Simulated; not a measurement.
# Mg2V4O8Si, PBE +U: a self-consistent calculation at fixed positions

Program: an electronic-structure code (development build), plane waves with its own PAW datasets. The cell is a crystal's, with a point defect. It was generated, and needn't be a real material.

## Input

Lengths are in Å, energies in eV and positions fractional. Keys for the starting density, mixing and convergence are left out.

```yaml
crystal:
  lattice:
    - [-0.052474, 4.277651, 4.416529]
    - [4.234341, 0.038842, 4.325212]
    - [4.363353, 4.315346, -0.09017]
  atoms:
    - { symbol: Mg, position: [0.99229, 0.996373, 0.003024] }
    - { symbol: Mg, position: [0.238712, 0.247472, 0.255243] }
    - { symbol: V, position: [0.633428, 0.619, 0.621901], spin: 2.0 }
    - { symbol: V, position: [0.127937, 0.625976, 0.625336], spin: 2.0 }
    - { symbol: V, position: [0.633454, 0.625735, 0.126567], spin: 2.0 }
    - { symbol: V, position: [0.620443, 0.125046, 0.631688], spin: 2.0 }
    - { symbol: O, position: [0.375593, 0.385189, 0.390028] }
    - { symbol: O, position: [0.397441, 0.874786, 0.864445] }
    - { symbol: O, position: [0.382561, 0.385026, 0.846411] }
    - { symbol: O, position: [0.857285, 0.410158, 0.866778] }
    - { symbol: O, position: [0.846791, 0.383271, 0.389924] }
    - { symbol: O, position: [0.876106, 0.872201, 0.856211] }
    - { symbol: O, position: [0.390424, 0.848038, 0.386233] }
    - { symbol: O, position: [0.857098, 0.867642, 0.399741] }
    - { symbol: Si, position: [0.617178, 0.251123, 0.198768] }
kpoints:
  mp_grid: { grid: [4, 4, 4], shift: [0.0, 0.0, 0.5] }
magnetization:
  spin_polarized: true
scf:
  occupations: { method: cold, width: 0.0101 }
hamiltonian:
  pseudopotentials: { kind: paw }
  xc: pbe
  hubbard:
    sites: [{ species: V, l: d, u_eff: 3.03 }]
    projectors: all-electron-ortho-atomic
total_charge: -1
basis:
  ecutwfc: 420
```

## Result

- Free energy: -20659.0049 eV per cell, -1377.2670 eV per atom (its zero depends on the PAW datasets)
- Energy extrapolated to zero smearing: -20659.0049 eV per cell
- Valence electrons: 125
- k-points at the start of the run: 32
- Spin: collinear
- Total spin moment of the cell: about 1.0 μB

Electrons near each atom are the smooth valence density's integral over a sphere (radii in Å: Mg 1.40, V 1.40, O 0.95, Si 1.40). The spheres may overlap, only waves up to 11 Å⁻¹ are summed, and the values aren't ionic charges. The spin moments are the program's own, from other spheres that don't overlap.

| Atom | Electrons | Spin moment, μB |
|---|---|---|
| Mg 1 | 9.96 | 0.00 |
| Mg 2 | 9.88 | 0.00 |
| V 3 | 12.55 | -1.58 |
| V 4 | 12.57 | -2.00 |
| V 5 | 12.79 | 1.98 |
| V 6 | 12.80 | 2.04 |
| O 7 | 6.03 | 0.05 |
| O 8 | 5.73 | 0.01 |
| O 9 | 5.75 | 0.02 |
| O 10 | 5.82 | 0.04 |
| O 11 | 5.78 | 0.03 |
| O 12 | 5.78 | 0.01 |
| O 13 | 5.76 | 0.01 |
| O 14 | 5.77 | 0.04 |
| Si 15 | 5.80 | 0.02 |

Long-wave Fourier components of the smooth valence density, as its integral over the cell times exp(-iG·r), in electrons:

| h k l | d, Å | Re | Im |
|---|---|---|---|
| 0 0 1 | 5.107 | -9.19 | 7.61 |
| 1 0 0 | 5.047 | -10.3 | 12.0 |
| 1 1 1 | 4.971 | -8.03 | -8.26 |
| 0 1 0 | 4.910 | -8.86 | 6.73 |
| 1 1 0 | 4.413 | 0.51 | 1.68 |
| 0 1 1 | 4.322 | -0.77 | -0.45 |
| 1 0 1 | 4.277 | 1.71 | 1.79 |
| 1 0 -1 | 3.154 | 13.4 | 0.61 |
| 2 1 1 | 3.072 | 13.9 | 3.24 |
| 0 1 -1 | 3.070 | 15.9 | -0.15 |
| 1 1 2 | 3.067 | 15.1 | -2.07 |
| 1 2 1 | 3.026 | 14.5 | -0.37 |
| 1 -1 0 | 3.013 | 13.6 | -1.78 |
| 1 1 -1 | 2.683 | 18.4 | -16.1 |

This state isn't known to be the ground state.
